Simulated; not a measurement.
# Ni4F4Se2Tl, r2SCAN: a self-consistent calculation at fixed positions

Program: an electronic-structure code (development build), plane waves with its own PAW datasets. The cell is a stack of two films. It was generated, and needn't be a real material.

## Input

Lengths are in Å, energies in eV and positions fractional. Keys for the starting density, mixing and convergence are left out.

```yaml
crystal:
  lattice:
    - [4.34445, 0.037595, 0.04045]
    - [-0.030681, -3.503485, 0.020417]
    - [0.111986, -0.069264, 11.920479]
  atoms:
    - { symbol: Ni, position: [0.309631, 0.92661, 0.035159], spin: 2.0 }
    - { symbol: Ni, position: [0.847811, 0.396362, 0.225035], spin: 2.0 }
    - { symbol: F, position: [0.665222, 0.895581, 0.14072] }
    - { symbol: F, position: [0.555307, 0.454105, 0.34219] }
    - { symbol: F, position: [0.035705, 0.888686, 0.298313] }
    - { symbol: F, position: [0.136965, 0.406662, 0.119204] }
    - { symbol: Ni, position: [0.657557, 0.534336, 0.479826], spin: 2.0 }
    - { symbol: Ni, position: [0.208097, 0.021329, 0.471971], spin: 2.0 }
    - { symbol: Se, position: [0.177235, 0.539095, 0.935792] }
    - { symbol: Se, position: [0.154458, 0.539484, 0.601724] }
    - { symbol: Tl, position: [0.643565, 0.019875, 0.767926] }
kpoints:
  mp_grid: { grid: [4, 5, 2], shift: [0.5, 0.0, 0.5] }
magnetization:
  spin_polarized: true
scf:
  occupations: { method: fermi_dirac }
hamiltonian:
  pseudopotentials: { kind: paw }
  xc: r2scan
basis:
  ecutwfc: 500
```

## Result

- Free energy: -49032.4569 eV per cell, -4457.4961 eV per atom (its zero depends on the PAW datasets)
- Energy extrapolated to zero smearing: -49032.3988 eV per cell
- Valence electrons: 145
- k-points at the start of the run: 20
- Spin: collinear
- Total spin moment of the cell: about 2.7 μB

Electrons near each atom are the smooth valence density's integral over a sphere (radii in Å: Ni 1.38, F 0.96, Se 1.40, Tl 1.40). The spheres may overlap, only waves up to 11 Å⁻¹ are summed, and the values aren't ionic charges. The spin moments are the program's own, from other spheres that don't overlap.

| Atom | Electrons | Spin moment, μB |
|---|---|---|
| Ni 1 | 18.09 | -1.01 |
| Ni 2 | 17.77 | 1.62 |
| F 3 | 6.73 | 0.04 |
| F 4 | 6.82 | 0.06 |
| F 5 | 6.71 | 0.09 |
| F 6 | 6.84 | -0.02 |
| Ni 7 | 17.80 | 1.03 |
| Ni 8 | 17.40 | 1.02 |
| Se 9 | 15.58 | -0.08 |
| Se 10 | 15.14 | 0.05 |
| Tl 11 | 11.15 | -0.03 |

Long-wave Fourier components of the smooth valence density, as its integral over the cell times exp(-iG·r), in electrons:

| h k l | d, Å | Re | Im |
|---|---|---|---|
| 0 0 1 | 11.918 | -8.06 | -21.3 |
| 0 0 2 | 5.959 | 25.5 | -6.48 |
| 1 0 0 | 4.343 | 7.20 | -17.8 |
| 1 0 1 | 4.106 | 14.8 | -19.2 |
| 1 0 -1 | 4.056 | -11.9 | -4.90 |
| 0 0 3 | 3.973 | -14.5 | 1.69 |
| 1 0 2 | 3.542 | -12.0 | -49.7 |
| 0 1 0 | 3.503 | -14.6 | 6.35 |
| 1 0 -2 | 3.479 | -4.09 | -34.4 |
| 0 1 1 | 3.372 | 5.07 | 7.74 |
| 0 1 -1 | 3.350 | 17.2 | -0.43 |
| 0 1 2 | 3.036 | 1.83 | 16.1 |
| 0 1 -2 | 3.004 | 1.03 | 13.3 |
| 0 0 4 | 2.980 | 26.4 | 6.71 |

This state isn't known to be the ground state.
